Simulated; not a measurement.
# Cd2Ag2Fe2O8, a composed functional: a self-consistent calculation at fixed positions

Program: an electronic-structure code (development build), plane waves with its own PAW datasets. The cell is a known structure type with other elements put in, at an estimated volume. It was generated, and needn't be a real material.

## Input

Lengths are in Å, energies in eV and positions fractional. Keys for the starting density, mixing and convergence are left out.

```yaml
crystal:
  lattice:
    - [0.0, 5.56410565, 0.0]
    - [4.96241713, -2.78205333, 0.0]
    - [0.56535608, 0.0, -7.08712093]
  atoms:
    - { symbol: Cd, position: [0.0005, 0.0, 0.5] }
    - { symbol: Cd, position: [0.9999, 0.0, 0.0] }
    - { symbol: Ag, position: [0.63863, 0.27806, 0.24478] }
    - { symbol: Ag, position: [0.36057, 0.72194, 0.75522] }
    - { symbol: Fe, position: [0.68256, 0.37192, 0.7516] }
    - { symbol: Fe, position: [0.31064, 0.62808, 0.2484] }
    - { symbol: O, position: [0.341, 0.282, 0.7685] }
    - { symbol: O, position: [0.059, 0.718, 0.2315] }
    - { symbol: O, position: [0.9223, 0.735, 0.738] }
    - { symbol: O, position: [0.1873, 0.265, 0.262] }
    - { symbol: O, position: [0.4965, 0.751, 0.4481] }
    - { symbol: O, position: [0.7455, 0.249, 0.5519] }
    - { symbol: O, position: [0.7728, 0.2396, 0.949] }
    - { symbol: O, position: [0.5332, 0.7604, 0.051] }
kpoints:
  mp_grid: { grid: [4, 4, 3], shift: [0.0, 0.5, 0.5] }
magnetization:
  spin_polarized: false
scf:
  occupations: { method: methfessel_paxton, width: 0.212 }
  lower_state_search: "off"
hamiltonian:
  pseudopotentials: { kind: paw }
  xc: { exchange: { rpw86: 0.63, rpbe: 0.37 }, correlation: lda }
basis:
  ecutwfc: 420
```

## Result

- Free energy: -45716.1960 eV per cell, -3265.4426 eV per atom (its zero depends on the PAW datasets)
- Energy extrapolated to zero smearing: -45716.1837 eV per cell
- Valence electrons: 158
- k-points at the start of the run: 16
- Spin: not polarised

Electrons near each atom are the smooth valence density's integral over a sphere (radii in Å: Cd 1.40, Ag 1.40, Fe 1.40, O 0.95). The spheres may overlap, only waves up to 11 Å⁻¹ are summed, and the values aren't ionic charges.

| Atom | Electrons |
|---|---|
| Cd 1 | 18.71 |
| Cd 2 | 18.60 |
| Ag 3 | 17.88 |
| Ag 4 | 17.88 |
| Fe 5 | 17.53 |
| Fe 6 | 17.53 |
| O 7 | 5.65 |
| O 8 | 5.65 |
| O 9 | 5.66 |
| O 10 | 5.66 |
| O 11 | 5.61 |
| O 12 | 5.61 |
| O 13 | 5.64 |
| O 14 | 5.64 |

Long-wave Fourier components of the smooth valence density, as its integral over the cell times exp(-iG·r), in electrons:

| h k l | d, Å | Re | Im |
|---|---|---|---|
| 0 0 1 | 7.087 | 1.92 | 0.00 |
| 0 1 0 | 4.947 | 6.63 | 0.00 |
| 1 -1 0 | 4.850 | 1.19 | 2.47 |
| 1 0 0 | 4.850 | 1.19 | 2.47 |
| 0 1 1 | 4.217 | -4.66 | 0.00 |
| 1 -1 -1 | 4.077 | -8.45 | -1.40 |
| 1 0 1 | 4.077 | -8.45 | -1.40 |
| 1 0 -1 | 3.932 | 8.32 | 2.55 |
| 1 -1 1 | 3.932 | 8.32 | 2.55 |
| 0 1 -1 | 3.913 | 4.51 | 0.00 |
| 0 0 2 | 3.544 | -26.4 | 0.00 |
| 0 1 2 | 2.996 | 51.9 | 0.00 |
| 1 0 2 | 2.916 | 40.2 | 13.5 |
| 1 -1 -2 | 2.916 | 40.2 | 13.5 |

This state isn't known to be the ground state.
